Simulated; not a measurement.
# P2Cs2Mn2, PBE with spin-orbit coupling: a self-consistent calculation at fixed positions

Program: an electronic-structure code (development build), plane waves with its own PAW datasets. The cell matches entry 1521905 of the Crystallography Open Database, at 1.002 times its volume per atom.

## Input

Lengths are in Å, energies in eV and positions fractional. Keys for the starting density, mixing and convergence are left out.

```yaml
crystal:
  lattice:
    - [4.283027, 0.0, 0.0]
    - [0.0, 4.283027, 0.0]
    - [0.0, 0.0, 8.743179]
  atoms:
    - { symbol: P, position: [0.0, 0.5, 0.15] }
    - { symbol: P, position: [0.5, 0.0, 0.85] }
    - { symbol: Cs, position: [0.0, 0.5, 0.655] }
    - { symbol: Cs, position: [0.5, 0.0, 0.345] }
    - { symbol: Mn, position: [0.0, 0.0, 0.0] }
    - { symbol: Mn, position: [0.5, 0.5, 0.0] }
kpoints:
  mp_grid: { grid: [4, 4, 2], shift: [0.5, 0.5, 0.0] }
magnetization:
  noncollinear: true
  spin_orbit: true
scf:
  occupations: { method: fermi_dirac }
hamiltonian:
  pseudopotentials: { kind: paw_fr }
  xc: pbe
basis:
  ecutwfc: 420
```

## Result

- Free energy: -20659.5326 eV per cell, -3443.2554 eV per atom (its zero depends on the PAW datasets)
- Energy extrapolated to zero smearing: -20659.3733 eV per cell
- Valence electrons: 58
- k-points at the start of the run: 6
- Spin: spinor wavefunctions, with every site's spin moment under 0.01 μB

Electrons near each atom are the smooth valence density's integral over a sphere (radii in Å: P 1.39, Cs 1.40, Mn 1.40). The spheres may overlap, only waves up to 11 Å⁻¹ are summed, and the values aren't ionic charges.

| Atom | Electrons |
|---|---|
| P 1 | 4.49 |
| P 2 | 4.49 |
| Cs 3 | 6.71 |
| Cs 4 | 6.71 |
| Mn 5 | 14.31 |
| Mn 6 | 14.31 |

Long-wave Fourier components of the smooth valence density, as its integral over the cell times exp(-iG·r), in electrons:

| h k l | d, Å | Re | Im |
|---|---|---|---|
| 0 0 1 | 8.743 | 25.3 | 0.00 |
| 0 0 2 | 4.372 | 18.9 | 0.00 |
| 0 1 1 | 3.846 | 0.00 | -2.84 |
| 0 1 -1 | 3.846 | 0.00 | 2.84 |
| 1 0 1 | 3.846 | 0.00 | 2.84 |
| 1 0 -1 | 3.846 | 0.00 | -2.84 |
| 0 1 2 | 3.059 | 0.00 | 9.22 |
| 0 1 -2 | 3.059 | 0.00 | -9.22 |
| 1 0 2 | 3.059 | 0.00 | -9.22 |
| 1 0 -2 | 3.059 | 0.00 | 9.22 |
| 1 1 0 | 3.029 | 11.1 | 0.00 |
| 1 -1 0 | 3.029 | 11.1 | 0.00 |
| 0 0 3 | 2.914 | 22.7 | 0.00 |
| 1 1 1 | 2.862 | 21.5 | 0.00 |

A later search on this cell and these settings reached a state 360 meV per atom lower, so the state above isn't the ground state.
